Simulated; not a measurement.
# Pt2Gd2, a composed functional: a self-consistent calculation at fixed positions

Program: an electronic-structure code (development build), plane waves with its own PAW datasets. The cell is a known structure type with other elements put in, at an estimated volume. It was generated, and needn't be a real material.

## Input

Lengths are in Å, energies in eV and positions fractional. Keys for the starting density, mixing and convergence are left out.

```yaml
crystal:
  lattice:
    - [3.84831, 0.0, 0.0]
    - [1.924155, -5.372673, 0.0]
    - [0.0, 0.0, -4.474503]
  atoms:
    - { symbol: Pt, position: [0.414, 0.172, 0.75] }
    - { symbol: Pt, position: [0.586, 0.828, 0.25] }
    - { symbol: Gd, position: [0.1362, 0.7276, 0.75], spin: 7.0 }
    - { symbol: Gd, position: [0.8638, 0.2724, 0.25], spin: 7.0 }
kpoints:
  mp_grid: { grid: [3, 2, 2], shift: [0, 0, 0] }
magnetization:
  spin_polarized: true
scf:
  occupations: { method: fermi_dirac }
hamiltonian:
  pseudopotentials: { kind: paw }
  xc:
    exchange: pbe
    correlation: pbe
    exx: { coeff: 0.191, omega: 0.262 }
basis:
  ecutwfc: 420
```

## Result

The hybrid ran on the mesh above. Its free energy and density were then corrected to a 5×4×4 mesh, by adding the change that a PBE run showed between the two meshes.

- Free energy: -43722.8987 eV per cell, -10930.7247 eV per atom (its zero depends on the PAW datasets)
- Valence electrons: 72
- k-points at the start of the run: 8
- Spin: collinear
- Total spin moment of the cell: about 15.0 μB

Electrons near each atom are the smooth valence density's integral over a sphere (radii in Å: Pt 1.40, Gd 1.40). The spheres may overlap, only waves up to 11 Å⁻¹ are summed, and the values aren't ionic charges. The spin moments are the program's own, from other spheres that don't overlap.

| Atom | Electrons | Spin moment, μB |
|---|---|---|
| Pt 1 | 17.07 | -0.01 |
| Pt 2 | 17.07 | -0.01 |
| Gd 3 | 15.68 | 7.20 |
| Gd 4 | 15.68 | 7.20 |

Long-wave Fourier components of the smooth valence density, as the integral over the cell of the density times exp(-iG·r), in electrons:

| h k l | d, Å | Re | Im |
|---|---|---|---|
| 0 1 0 | 5.373 | 10.3 | 0.00 |
| 1 0 0 | 3.623 | -6.09 | 0.00 |
| 1 1 0 | 3.623 | -6.09 | 0.00 |
| 0 1 1 | 3.438 | -1.24 | 0.00 |
| 0 1 -1 | 3.438 | 1.24 | 0.00 |
| 1 0 1 | 2.816 | 25.3 | 0.00 |
| 1 0 -1 | 2.816 | -25.3 | 0.00 |
| 1 1 1 | 2.816 | -25.3 | 0.00 |
| 1 1 -1 | 2.816 | 25.3 | 0.00 |
| 0 2 0 | 2.686 | -28.9 | 0.00 |
| 1 2 0 | 2.622 | -14.3 | 0.00 |
| 1 -1 0 | 2.622 | -14.3 | 0.00 |
| 0 2 1 | 2.303 | 17.5 | 0.00 |
| 0 2 -1 | 2.303 | -17.5 | 0.00 |

This state isn't known to be the ground state. The atoms' spin moments are those before the correction to the finer mesh.
